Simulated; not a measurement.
# F6CrAg2, r2SCAN: a self-consistent calculation at fixed positions

Program: an electronic-structure code (development build), plane waves with its own PAW datasets. The cell is a known structure type with other elements put in, at an estimated volume. It was generated, and needn't be a real material.

## Input

Lengths are in Å, energies in eV and positions fractional. Keys for the starting density, mixing and convergence are left out.

```yaml
crystal:
  lattice:
    - [0.0, 4.01615, 4.01615]
    - [4.01615, 0.0, 4.01615]
    - [4.01615, 4.01615, 0.0]
  atoms:
    - { symbol: F, position: [0.808, 0.192, 0.192] }
    - { symbol: F, position: [0.192, 0.808, 0.192] }
    - { symbol: F, position: [0.192, 0.808, 0.808] }
    - { symbol: F, position: [0.808, 0.192, 0.808] }
    - { symbol: F, position: [0.192, 0.192, 0.808] }
    - { symbol: F, position: [0.808, 0.808, 0.192] }
    - { symbol: Cr, position: [0.0, 0.0, 0.0] }
    - { symbol: Ag, position: [0.25, 0.25, 0.25] }
    - { symbol: Ag, position: [0.75, 0.75, 0.75] }
kpoints:
  mp_grid: { grid: [4, 4, 4], shift: [0.0, 0.0, 0.0] }
magnetization:
  spin_polarized: false
scf:
  occupations: { method: fermi_dirac }
  lower_state_search: "off"
hamiltonian:
  pseudopotentials: { kind: paw }
  xc: r2scan
basis:
  ecutwfc: 500
```

## Result

- Free energy: -23439.1533 eV per cell, -2604.3504 eV per atom (its zero depends on the PAW datasets)
- Energy extrapolated to zero smearing: -23439.0328 eV per cell
- Valence electrons: 94
- k-points at the start of the run: 8
- Spin: not polarised

Electrons near each atom are the smooth valence density's integral over a sphere (radii in Å: F 0.96, Cr 1.40, Ag 1.40). The spheres may overlap, only waves up to 11 Å⁻¹ are summed, and the values aren't ionic charges.

| Atom | Electrons |
|---|---|
| F 1 | 7.00 |
| F 2 | 7.00 |
| F 3 | 7.00 |
| F 4 | 7.00 |
| F 5 | 7.00 |
| F 6 | 7.00 |
| Cr 7 | 23.04 |
| Ag 8 | 17.71 |
| Ag 9 | 17.71 |

Long-wave Fourier components of the smooth valence density, as its integral over the cell times exp(-iG·r), in electrons:

| h k l | d, Å | Re | Im |
|---|---|---|---|
| 0 0 1 | 4.638 | 24.8 | 0.00 |
| 0 1 0 | 4.638 | 24.8 | 0.00 |
| 1 0 0 | 4.638 | 24.8 | 0.00 |
| 1 1 1 | 4.638 | 24.8 | 0.00 |
| 0 1 1 | 4.016 | -3.70 | 0.00 |
| 1 0 1 | 4.016 | -3.70 | 0.00 |
| 1 1 0 | 4.016 | -3.70 | 0.00 |
| 0 1 -1 | 2.840 | 28.0 | 0.00 |
| 1 0 -1 | 2.840 | 28.0 | 0.00 |
| 1 1 2 | 2.840 | 28.0 | 0.00 |
| 1 2 1 | 2.840 | 28.0 | 0.00 |
| 1 -1 0 | 2.840 | 28.0 | 0.00 |
| 2 1 1 | 2.840 | 28.0 | 0.00 |
| 0 1 2 | 2.422 | 6.20 | 0.00 |

This state isn't known to be the ground state.
